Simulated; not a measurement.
# Se6B2Zn2, PBE: a self-consistent calculation at fixed positions

Program: an electronic-structure code (development build), plane waves with its own PAW datasets. The cell is a known structure type with other elements put in, at an estimated volume. It was generated, and needn't be a real material.

## Input

Lengths are in Å, energies in eV and positions fractional. Keys for the starting density, mixing and convergence are left out.

```yaml
crystal:
  lattice:
    - [-2.701634, 0.0, 6.102344]
    - [5.852715, 0.0, 0.0]
    - [1.57554, 5.746694, 3.051172]
  atoms:
    - { symbol: Se, position: [0.07831, 0.09689, 0.86722] }
    - { symbol: Se, position: [0.94553, 0.46411, 0.13278] }
    - { symbol: B, position: [0.7241, 0.8051, 0.0478] }
    - { symbol: B, position: [0.7719, 0.3529, 0.9522] }
    - { symbol: Se, position: [0.51661, 0.96001, 0.10538] }
    - { symbol: Se, position: [0.62199, 0.56539, 0.89462] }
    - { symbol: Se, position: [0.69343, 0.57983, 0.33474] }
    - { symbol: Se, position: [0.02817, 0.41457, 0.66526] }
    - { symbol: Zn, position: [0.11348, 0.0855, 0.35108] }
    - { symbol: Zn, position: [0.46456, 0.93658, 0.64892] }
kpoints:
  mp_grid: { grid: [4, 4, 3], shift: [0.5, 0.0, 0.5] }
magnetization:
  spin_polarized: false
scf:
  occupations: { method: fermi_dirac }
  lower_state_search: "off"
hamiltonian:
  pseudopotentials: { kind: paw }
  xc: pbe
basis:
  ecutwfc: 420
```

## Result

- Free energy: -39762.3583 eV per cell, -3976.2358 eV per atom (its zero depends on the PAW datasets)
- Energy extrapolated to zero smearing: -39762.2828 eV per cell
- Valence electrons: 126
- k-points at the start of the run: 24
- Spin: not polarised

Electrons near each atom are the smooth valence density's integral over a sphere (radii in Å: Se 1.40, B 1.15, Zn 1.40). The spheres may overlap, only waves up to 11 Å⁻¹ are summed, and the values aren't ionic charges.

| Atom | Electrons |
|---|---|
| Se 1 | 15.28 |
| Se 2 | 15.28 |
| B 3 | 3.46 |
| B 4 | 3.46 |
| Se 5 | 15.39 |
| Se 6 | 15.39 |
| Se 7 | 15.30 |
| Se 8 | 15.30 |
| Zn 9 | 10.79 |
| Zn 10 | 10.79 |

Long-wave Fourier components of the smooth valence density, as its integral over the cell times exp(-iG·r), in electrons:

| h k l | d, Å | Re | Im |
|---|---|---|---|
| 0 0 1 | 5.747 | 19.0 | 0.00 |
| 1 0 0 | 5.390 | 7.96 | 15.2 |
| 1 0 1 | 5.390 | 7.96 | 15.2 |
| 0 1 0 | 4.851 | -7.18 | -3.33 |
| 0 1 1 | 4.851 | 7.18 | 3.33 |
| 1 -1 1 | 3.856 | -12.9 | 0.53 |
| 1 -1 -1 | 3.856 | 12.9 | -0.54 |
| 1 0 2 | 3.245 | -14.6 | 6.69 |
| 1 0 -1 | 3.245 | -14.6 | 6.69 |
| 2 -1 0 | 3.157 | 16.1 | 8.84 |
| 2 -1 1 | 3.157 | -16.1 | -8.84 |
| 0 1 2 | 3.115 | 6.14 | 1.29 |
| 0 1 -1 | 3.115 | -6.15 | -1.29 |
| 2 0 1 | 3.051 | 14.2 | 9.32 |

This state isn't known to be the ground state.
